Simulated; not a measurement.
# SbAl6Rb2, r2SCAN: a self-consistent calculation at fixed positions

Program: an electronic-structure code (development build), plane waves with its own PAW datasets. The cell is a known structure type with other elements put in, at an estimated volume. It was generated, and needn't be a real material.

## Input

Lengths are in Å, energies in eV and positions fractional. Keys for the starting density, mixing and convergence are left out.

```yaml
crystal:
  lattice:
    - [0.0, 4.626372, 4.626372]
    - [4.626372, 0.0, 4.626372]
    - [4.626372, 4.626372, 0.0]
  atoms:
    - { symbol: Sb, position: [0.0, 0.0, 0.0] }
    - { symbol: Al, position: [0.7603, 0.2397, 0.2397] }
    - { symbol: Al, position: [0.2397, 0.7603, 0.2397] }
    - { symbol: Al, position: [0.2397, 0.7603, 0.7603] }
    - { symbol: Al, position: [0.7603, 0.2397, 0.7603] }
    - { symbol: Al, position: [0.2397, 0.2397, 0.7603] }
    - { symbol: Al, position: [0.7603, 0.7603, 0.2397] }
    - { symbol: Rb, position: [0.25, 0.25, 0.25] }
    - { symbol: Rb, position: [0.75, 0.75, 0.75] }
kpoints:
  mp_grid: { grid: [4, 4, 4], shift: [0.0, 0.0, 0.0] }
magnetization:
  spin_polarized: false
scf:
  occupations: { method: fermi_dirac }
  lower_state_search: "off"
hamiltonian:
  pseudopotentials: { kind: paw }
  xc: r2scan
basis:
  ecutwfc: 500
```

## Result

- Free energy: -16282.2021 eV per cell, -1809.1336 eV per atom (its zero depends on the PAW datasets)
- Energy extrapolated to zero smearing: -16282.1485 eV per cell
- Valence electrons: 51
- k-points at the start of the run: 8
- Spin: not polarised

Electrons near each atom are the smooth valence density's integral over a sphere (radii in Å: Sb 1.40, Al 1.40, Rb 1.40). The spheres may overlap, only waves up to 11 Å⁻¹ are summed, and the values aren't ionic charges.

| Atom | Electrons |
|---|---|
| Sb 1 | 14.40 |
| Al 2 | 2.22 |
| Al 3 | 2.22 |
| Al 4 | 2.22 |
| Al 5 | 2.22 |
| Al 6 | 2.22 |
| Al 7 | 2.22 |
| Rb 8 | 7.63 |
| Rb 9 | 7.63 |

Long-wave Fourier components of the smooth valence density, as its integral over the cell times exp(-iG·r), in electrons:

| h k l | d, Å | Re | Im |
|---|---|---|---|
| 0 0 1 | 5.342 | 13.1 | 0.00 |
| 0 1 0 | 5.342 | 13.1 | 0.00 |
| 1 0 0 | 5.342 | 13.1 | 0.00 |
| 1 1 1 | 5.342 | 13.1 | 0.00 |
| 0 1 1 | 4.626 | 2.21 | 0.00 |
| 1 0 1 | 4.626 | 2.21 | 0.00 |
| 1 1 0 | 4.626 | 2.21 | 0.00 |
| 1 2 1 | 3.271 | 17.4 | 0.00 |
| 2 1 1 | 3.271 | 17.4 | 0.00 |
| 0 1 -1 | 3.271 | 17.4 | 0.00 |
| 1 0 -1 | 3.271 | 17.4 | 0.00 |
| 1 1 2 | 3.271 | 17.4 | 0.00 |
| 1 -1 0 | 3.271 | 17.4 | 0.00 |
| 0 1 2 | 2.790 | 8.25 | 0.00 |

This state isn't known to be the ground state.
